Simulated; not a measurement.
# Cl8Au2Ag2, PBE: a self-consistent calculation at fixed positions

Program: an electronic-structure code (development build), plane waves with its own PAW datasets. The cell is a crystal's, with a point defect. It was generated, and needn't be a real material.

## Input

Lengths are in Å, energies in eV and positions fractional. Keys for the starting density, mixing and convergence are left out.

```yaml
crystal:
  lattice:
    - [0.007469, 4.178093, -0.004565]
    - [3.118831, -2.089576, 5.616835]
    - [10.354808, 2.11366, -5.640085]
  atoms:
    - { symbol: Cl, position: [0.308883, 0.1195, 0.146884] }
    - { symbol: Cl, position: [0.794364, 0.362223, 0.3578] }
    - { symbol: Cl, position: [0.70211, 0.868831, 0.855409] }
    - { symbol: Cl, position: [0.169705, 0.620321, 0.652015] }
    - { symbol: Cl, position: [0.254179, 0.327852, 0.912967] }
    - { symbol: Cl, position: [0.32727, 0.171291, 0.585361] }
    - { symbol: Cl, position: [0.762781, 0.674246, 0.091198] }
    - { symbol: Cl, position: [0.653711, 0.810949, 0.410974] }
    - { symbol: Au, position: [0.741051, 0.248363, 0.745999] }
    - { symbol: Ag, position: [0.247505, 0.765686, 0.250624] }
    - { symbol: Au, position: [0.972035, 0.997355, 0.007678] }
    - { symbol: Ag, position: [0.510563, 0.497113, 0.497812] }
kpoints:
  mp_grid: { grid: [5, 3, 2], shift: [0.0, 0.0, 0.5] }
magnetization:
  spin_polarized: false
scf:
  occupations: { method: fermi_dirac }
  lower_state_search: "off"
hamiltonian:
  pseudopotentials: { kind: paw }
  xc: pbe
basis:
  ecutwfc: 420
```

## Result

- Free energy: -50118.4348 eV per cell, -4176.5362 eV per atom (its zero depends on the PAW datasets)
- Energy extrapolated to zero smearing: -50118.3795 eV per cell
- Valence electrons: 132
- k-points at the start of the run: 15
- Spin: not polarised

Electrons near each atom are the smooth valence density's integral over a sphere (radii in Å: Cl 1.28, Au 1.40, Ag 1.40). The spheres may overlap, only waves up to 11 Å⁻¹ are summed, and the values aren't ionic charges.

| Atom | Electrons |
|---|---|
| Cl 1 | 6.19 |
| Cl 2 | 6.22 |
| Cl 3 | 6.17 |
| Cl 4 | 6.13 |
| Cl 5 | 6.12 |
| Cl 6 | 6.15 |
| Cl 7 | 6.20 |
| Cl 8 | 6.20 |
| Au 9 | 17.51 |
| Ag 10 | 17.80 |
| Au 11 | 17.91 |
| Ag 12 | 18.29 |

Long-wave Fourier components of the smooth valence density, as its integral over the cell times exp(-iG·r), in electrons:

| h k l | d, Å | Re | Im |
|---|---|---|---|
| 0 0 1 | 11.786 | -0.66 | -1.30 |
| 0 1 0 | 6.424 | 1.30 | 0.35 |
| 0 0 2 | 5.893 | 3.97 | -1.55 |
| 0 1 1 | 5.662 | 64.4 | -1.12 |
| 0 1 -1 | 5.620 | 3.04 | 3.93 |
| 0 1 2 | 4.362 | -3.00 | -3.27 |
| 0 1 -2 | 4.324 | -1.45 | 1.13 |
| 0 0 3 | 3.929 | 0.26 | -2.54 |
| 1 0 1 | 3.922 | 8.84 | 0.68 |
| 1 -1 1 | 3.919 | 1.14 | 3.21 |
| 1 -1 0 | 3.917 | 8.10 | -2.52 |
| 1 0 0 | 3.913 | -5.41 | 2.93 |
| 1 0 2 | 3.555 | -15.7 | 1.04 |
| 1 -1 2 | 3.548 | 46.3 | 3.41 |

This state isn't known to be the ground state.
